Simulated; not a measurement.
# Fe7Mo6, PBE +U: a self-consistent calculation at fixed positions

Program: an electronic-structure code (development build), plane waves with its own PAW datasets. The cell is strained, with displaced atoms. It was generated, and needn't be a real material.

## Input

Lengths are in Å, energies in eV and positions fractional. Keys for the starting density, mixing and convergence are left out.

```yaml
crystal:
  lattice:
    - [4.789019, 0.11298, 0.039816]
    - [-2.28909, 1.259592, 8.57868]
    - [2.296666, -4.260473, 0.078119]
  atoms:
    - { symbol: Fe, position: [0.963138, 0.976088, 0.026171], spin: 4.0 }
    - { symbol: Fe, position: [0.652814, 0.765095, 0.070593], spin: -4.0 }
    - { symbol: Fe, position: [0.035639, 0.776812, 0.140616], spin: 4.0 }
    - { symbol: Fe, position: [0.081846, 0.758001, 0.567267], spin: -4.0 }
    - { symbol: Fe, position: [0.879703, 0.226346, 0.440651], spin: 4.0 }
    - { symbol: Fe, position: [0.965401, 0.225448, 0.835591], spin: -4.0 }
    - { symbol: Fe, position: [0.399708, 0.232634, 0.909398], spin: 4.0 }
    - { symbol: Mo, position: [0.134786, 0.534901, 0.141248], spin: -2.0 }
    - { symbol: Mo, position: [0.832729, 0.470338, 0.758655], spin: 2.0 }
    - { symbol: Mo, position: [0.308431, 0.026143, 0.364573], spin: -2.0 }
    - { symbol: Mo, position: [0.654078, 0.967685, 0.602612], spin: 2.0 }
    - { symbol: Mo, position: [0.526806, 0.342259, 0.340787], spin: -2.0 }
    - { symbol: Mo, position: [0.58479, 0.637499, 0.56266], spin: 2.0 }
kpoints:
  mp_grid: { grid: [4, 2, 4], shift: [0.0, 0.0, 0.5] }
magnetization:
  spin_polarized: true
scf:
  occupations: { method: fermi_dirac }
hamiltonian:
  pseudopotentials: { kind: paw }
  xc: pbe
  hubbard:
    projectors: all-electron-ortho-atomic
    sites: [{ species: Fe, l: d, u_eff: 6.18 }]
basis:
  ecutwfc: 420
```

## Result

- Free energy: -61065.4578 eV per cell, -4697.3429 eV per atom (its zero depends on the PAW datasets)
- Energy extrapolated to zero smearing: -61065.3025 eV per cell
- Valence electrons: 196
- k-points at the start of the run: 16
- Spin: collinear
- Total spin moment of the cell: about 2.5 μB

Electrons near each atom are the smooth valence density's integral over a sphere (radii in Å: Fe 1.40, Mo 1.40). The spheres may overlap, only waves up to 11 Å⁻¹ are summed, and the values aren't ionic charges. The spin moments are the program's own, from other spheres that don't overlap.

| Atom | Electrons | Spin moment, μB |
|---|---|---|
| Fe 1 | 16.31 | 2.58 |
| Fe 2 | 16.60 | -2.29 |
| Fe 3 | 16.88 | 2.33 |
| Fe 4 | 16.27 | -2.61 |
| Fe 5 | 16.39 | 2.51 |
| Fe 6 | 16.19 | -2.48 |
| Fe 7 | 16.09 | 2.67 |
| Mo 8 | 12.83 | -0.02 |
| Mo 9 | 12.87 | -0.12 |
| Mo 10 | 12.77 | 0.10 |
| Mo 11 | 12.83 | -0.15 |
| Mo 12 | 12.88 | -0.17 |
| Mo 13 | 12.95 | 0.11 |

Long-wave Fourier components of the smooth valence density, as its integral over the cell times exp(-iG·r), in electrons:

| h k l | d, Å | Re | Im |
|---|---|---|---|
| 0 1 0 | 8.615 | 10.8 | 2.35 |
| 0 2 0 | 4.307 | -32.6 | 0.77 |
| 0 0 1 | 4.273 | 4.22 | -2.98 |
| 1 0 0 | 4.213 | 25.5 | 15.7 |
| 0 1 -1 | 4.056 | -12.1 | 6.68 |
| 1 -1 0 | 4.051 | 7.72 | -11.0 |
| 1 -1 1 | 4.035 | 14.8 | -0.96 |
| 1 0 1 | 3.944 | 0.42 | -5.06 |
| 0 1 1 | 3.635 | 18.3 | -1.08 |
| 1 1 0 | 3.565 | 7.38 | 6.02 |
| 1 -2 1 | 3.420 | 20.4 | -10.5 |
| 1 -2 0 | 3.289 | -0.16 | -4.18 |
| 0 2 -1 | 3.266 | -11.1 | 8.79 |
| 1 1 1 | 3.260 | 3.65 | 7.59 |

A later search on this cell and these settings reached a state 8.5 meV per atom lower, so the state above isn't the ground state.
